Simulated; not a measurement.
# F6CdTi, PBE0: a self-consistent calculation at fixed positions

Program: an electronic-structure code (development build), plane waves with its own PAW datasets. The cell is a crystal's, with a point defect. It was generated, and needn't be a real material.

## Input

Lengths are in Å, energies in eV and positions fractional. Keys for the starting density, mixing and convergence are left out.

```yaml
crystal:
  lattice:
    - [5.242534, 0.029398, -0.093682]
    - [-2.595807, 4.615976, 0.105524]
    - [-2.695451, 1.588656, 4.613518]
  atoms:
    - { symbol: F, position: [0.444843, 0.95371, 0.251903] }
    - { symbol: Cd, position: [0.072345, 0.240568, 0.232824] }
    - { symbol: F, position: [0.754611, 0.62989, 0.137042] }
    - { symbol: F, position: [0.525922, 0.99979, 0.783936] }
    - { symbol: F, position: [0.996277, 0.782892, 0.797853] }
    - { symbol: F, position: [0.197597, 0.34792, 0.772949] }
    - { symbol: F, position: [0.988054, 0.020479, 0.994255] }
    - { symbol: Ti, position: [0.549032, 0.487813, 0.566273] }
kpoints:
  mp_grid: { grid: [3, 3, 2], shift: [0, 0, 0] }
magnetization:
  spin_polarized: false
scf:
  occupations: { method: fermi_dirac, width: 0.0171 }
hamiltonian:
  pseudopotentials: { kind: paw }
  xc: pbe0
basis:
  ecutwfc: 420
```

## Result

The hybrid ran on the mesh above. Its free energy and density were then corrected to a 4×4×4 mesh, by adding the change that a PBE run showed between the two meshes.

- Free energy: -15595.7092 eV per cell, -1949.4636 eV per atom (its zero depends on the PAW datasets)
- Valence electrons: 74
- k-points at the start of the run: 10
- Spin: not polarised

Electrons near each atom are the smooth valence density's integral over a sphere (radii in Å: F 0.96, Cd 1.40, Ti 1.40). The spheres may overlap, only waves up to 11 Å⁻¹ are summed, and the values aren't ionic charges.

| Atom | Electrons |
|---|---|
| F 1 | 6.63 |
| Cd 2 | 18.69 |
| F 3 | 6.54 |
| F 4 | 6.63 |
| F 5 | 6.64 |
| F 6 | 6.61 |
| F 7 | 6.59 |
| Ti 8 | 10.23 |

Long-wave Fourier components of the smooth valence density, as the integral over the cell of the density times exp(-iG·r), in electrons:

| h k l | d, Å | Re | Im |
|---|---|---|---|
| 0 0 1 | 4.544 | 7.92 | -5.00 |
| 1 -1 -1 | 4.363 | -9.38 | 4.44 |
| 0 1 0 | 4.349 | 4.14 | -9.99 |
| 1 0 0 | 4.320 | 8.42 | -4.81 |
| 0 1 1 | 3.877 | 1.09 | -0.75 |
| 1 0 -1 | 3.837 | 16.2 | 9.90 |
| 1 -1 0 | 3.702 | 17.6 | 6.69 |
| 1 -1 -2 | 2.785 | 10.4 | -1.31 |
| 0 1 -1 | 2.711 | 18.2 | 4.12 |
| 1 0 1 | 2.711 | 12.2 | -6.14 |
| 1 1 0 | 2.673 | -10.6 | -12.1 |
| 1 -2 -1 | 2.646 | -5.24 | -3.45 |
| 2 -1 -1 | 2.620 | -2.64 | 7.27 |
| 0 1 2 | 2.377 | -7.29 | 17.3 |

This state isn't known to be the ground state.
